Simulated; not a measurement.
# Hg2La2Se2S6, r2SCAN: a self-consistent calculation at fixed positions

Program: an electronic-structure code (development build), plane waves with its own PAW datasets. The cell is a known structure type with other elements put in, at an estimated volume. It was generated, and needn't be a real material.

## Input

Lengths are in Å, energies in eV and positions fractional. Keys for the starting density, mixing and convergence are left out.

```yaml
crystal:
  lattice:
    - [4.106541, 0.0, 0.0]
    - [2.053271, -7.339128, 0.0]
    - [0.0, 0.0, -10.644044]
  atoms:
    - { symbol: Hg, position: [0.45581, 0.08838, 0.75] }
    - { symbol: Hg, position: [0.54419, 0.91162, 0.25] }
    - { symbol: La, position: [0.0, 0.0, 0.0] }
    - { symbol: La, position: [0.0, 0.0, 0.5] }
    - { symbol: Se, position: [0.74254, 0.51492, 0.75] }
    - { symbol: Se, position: [0.25746, 0.48508, 0.25] }
    - { symbol: S, position: [0.37349, 0.25302, 0.9474] }
    - { symbol: S, position: [0.62651, 0.74698, 0.4474] }
    - { symbol: S, position: [0.62651, 0.74698, 0.0526] }
    - { symbol: S, position: [0.37349, 0.25302, 0.5526] }
    - { symbol: S, position: [0.06187, 0.87626, 0.75] }
    - { symbol: S, position: [0.93813, 0.12374, 0.25] }
kpoints:
  mp_grid: { grid: [5, 3, 2], shift: [0.5, 0.5, 0.5] }
magnetization:
  spin_polarized: false
scf:
  occupations: { method: fermi_dirac }
  lower_state_search: "off"
hamiltonian:
  pseudopotentials: { kind: paw }
  xc: r2scan
basis:
  ecutwfc: 500
```

## Result

- Free energy: -56581.3370 eV per cell, -4715.1114 eV per atom (its zero depends on the PAW datasets)
- Energy extrapolated to zero smearing: -56581.0610 eV per cell
- Valence electrons: 130
- k-points at the start of the run: 8
- Spin: not polarised

Electrons near each atom are the smooth valence density's integral over a sphere (radii in Å: Hg 1.40, La 1.40, Se 1.40, S 1.32). The spheres may overlap, only waves up to 11 Å⁻¹ are summed, and the values aren't ionic charges.

| Atom | Electrons |
|---|---|
| Hg 1 | 18.78 |
| Hg 2 | 18.78 |
| La 3 | 8.26 |
| La 4 | 8.26 |
| Se 5 | 14.44 |
| Se 6 | 14.44 |
| S 7 | 5.29 |
| S 8 | 5.29 |
| S 9 | 5.29 |
| S 10 | 5.29 |
| S 11 | 5.33 |
| S 12 | 5.33 |

Long-wave Fourier components of the smooth valence density, as its integral over the cell times exp(-iG·r), in electrons:

| h k l | d, Å | Re | Im |
|---|---|---|---|
| 0 1 0 | 7.339 | 26.3 | 0.00 |
| 0 1 1 | 6.042 | 15.3 | 0.00 |
| 0 1 -1 | 6.042 | -15.3 | 0.00 |
| 0 0 2 | 5.322 | -40.9 | 0.00 |
| 0 1 2 | 4.308 | 6.00 | 0.00 |
| 0 1 -2 | 4.308 | 6.00 | 0.00 |
| 1 0 0 | 3.955 | -21.9 | 0.00 |
| 1 1 0 | 3.955 | -21.9 | 0.00 |
| 1 1 1 | 3.707 | 10.4 | 0.00 |
| 1 1 -1 | 3.707 | -10.4 | 0.00 |
| 1 0 1 | 3.707 | -10.4 | 0.00 |
| 1 0 -1 | 3.707 | 10.4 | 0.00 |
| 0 2 0 | 3.670 | 33.5 | 0.00 |
| 0 2 1 | 3.469 | 22.5 | 0.00 |

This state isn't known to be the ground state.
